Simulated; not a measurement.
# CAsH, a composed functional: a self-consistent calculation at fixed positions

Program: an electronic-structure code (development build), plane waves with its own PAW datasets. The system is an isolated atom, molecule or cluster in a periodic box.

## Input

Lengths are in Å, energies in eV and positions fractional. Keys for the starting density, mixing and convergence are left out.

```yaml
crystal:
  lattice:
    - [12.81764, 0.0, 0.0]
    - [0.0, 11.926869, 0.0]
    - [0.0, 0.0, 11.498426]
  atoms:
    - { symbol: C, position: [0.486782999, 0.492616235, 0.513029914] }
    - { symbol: As, position: [0.583120729, 0.551985624, 0.46470781] }
    - { symbol: H, position: [0.416879271, 0.448014376, 0.53529219] }
kpoints:
  mp_grid: { grid: [1, 1, 1], shift: [0.0, 0.0, 0.0] }
magnetization:
  spin_polarized: false
scf:
  occupations: { method: fixed }
  lower_state_search: "off"
hamiltonian:
  pseudopotentials: { kind: paw }
  xc:
    exchange: { pbe: { weight: 1.0, kappa: 0.97, mu: 0.1947 } }
    correlation: pbesol
basis:
  ecutwfc: 420
```

## Result

- Free energy: -5115.0284 eV per cell, -1705.0095 eV per atom (its zero depends on the PAW datasets)
- Valence electrons: 20
- k-points at the start of the run: 1
- Spin: not polarised

Electrons near each atom are the smooth valence density's integral over a sphere (radii in Å: C 1.06, As 1.40, H 0.66). The spheres may overlap, only waves up to 11 Å⁻¹ are summed, and the values aren't ionic charges.

| Atom | Electrons |
|---|---|
| C 1 | 4.39 |
| As 2 | 14.74 |
| H 3 | 0.86 |

Long-wave Fourier components of the smooth valence density, as its integral over the cell times exp(-iG·r), in electrons:

| h k l | d, Å | Re | Im |
|---|---|---|---|
| 1 0 0 | 12.818 | -17.4 | 6.48 |
| 0 1 0 | 11.927 | -18.5 | 4.19 |
| 0 0 1 | 11.498 | -18.9 | -2.65 |
| 1 1 0 | 8.732 | 13.8 | -9.45 |
| 1 -1 0 | 8.732 | 18.5 | -2.44 |
| 1 0 1 | 8.559 | 18.1 | -3.93 |
| 1 0 -1 | 8.559 | 14.8 | -8.32 |
| 0 1 1 | 8.278 | 18.6 | -1.53 |
| 0 1 -1 | 8.278 | 16.5 | -6.38 |
| 1 1 1 | 6.954 | -15.5 | 7.38 |
| 1 1 -1 | 6.954 | -10.7 | 10.5 |
| 1 -1 1 | 6.954 | -18.2 | -0.16 |
| 1 -1 -1 | 6.954 | -17.0 | 4.77 |
| 2 0 0 | 6.409 | 10.8 | -10.3 |

This state isn't known to be the ground state.
